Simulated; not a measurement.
# Y2Pd2, r2SCAN: a self-consistent calculation at fixed positions

Program: an electronic-structure code (development build), plane waves with its own PAW datasets. The cell is a known structure type with other elements put in, at an estimated volume. It was generated, and needn't be a real material.

## Input

Lengths are in Å, energies in eV and positions fractional. Keys for the starting density, mixing and convergence are left out.

```yaml
crystal:
  lattice:
    - [3.661378, 0.0, 0.0]
    - [1.830689, -5.169638, 0.0]
    - [0.0, 0.0, -4.457159]
  atoms:
    - { symbol: "Y", position: [0.14, 0.72, 0.75] }
    - { symbol: "Y", position: [0.86, 0.28, 0.25] }
    - { symbol: Pd, position: [0.415, 0.17, 0.75] }
    - { symbol: Pd, position: [0.585, 0.83, 0.25] }
kpoints:
  mp_grid: { grid: [5, 4, 4], shift: [0.5, 0.5, 0.0] }
magnetization:
  spin_polarized: false
scf:
  occupations: { method: cold, width: 0.0278 }
  lower_state_search: "off"
hamiltonian:
  pseudopotentials: { kind: paw }
  xc: r2scan
basis:
  ecutwfc: 500
```

## Result

- Free energy: -21694.5988 eV per cell, -5423.6497 eV per atom (its zero depends on the PAW datasets)
- Energy extrapolated to zero smearing: -21694.5983 eV per cell
- Valence electrons: 58
- k-points at the start of the run: 30
- Spin: not polarised

Electrons near each atom are the smooth valence density's integral over a sphere (radii in Å: Y 1.40, Pd 1.40). The spheres may overlap, only waves up to 11 Å⁻¹ are summed, and the values aren't ionic charges.

| Atom | Electrons |
|---|---|
| Y 1 | 8.91 |
| Y 2 | 8.91 |
| Pd 3 | 17.48 |
| Pd 4 | 17.48 |

Long-wave Fourier components of the smooth valence density, as its integral over the cell times exp(-iG·r), in electrons:

| h k l | d, Å | Re | Im |
|---|---|---|---|
| 0 1 0 | 5.170 | 11.8 | 0.00 |
| 1 0 0 | 3.451 | -14.5 | 0.00 |
| 1 1 0 | 3.451 | -14.5 | 0.00 |
| 0 1 1 | 3.376 | 10.7 | 0.00 |
| 0 1 -1 | 3.376 | -10.7 | 0.00 |
| 1 0 1 | 2.729 | 18.1 | 0.00 |
| 1 0 -1 | 2.729 | -18.1 | 0.00 |
| 1 1 1 | 2.729 | -18.1 | 0.00 |
| 1 1 -1 | 2.729 | 18.1 | 0.00 |
| 0 2 0 | 2.585 | -19.1 | 0.00 |
| 1 2 0 | 2.510 | -6.64 | 0.00 |
| 1 -1 0 | 2.510 | -6.64 | 0.00 |
| 0 2 1 | 2.236 | 17.0 | 0.00 |
| 0 2 -1 | 2.236 | -17.0 | 0.00 |

This state isn't known to be the ground state.
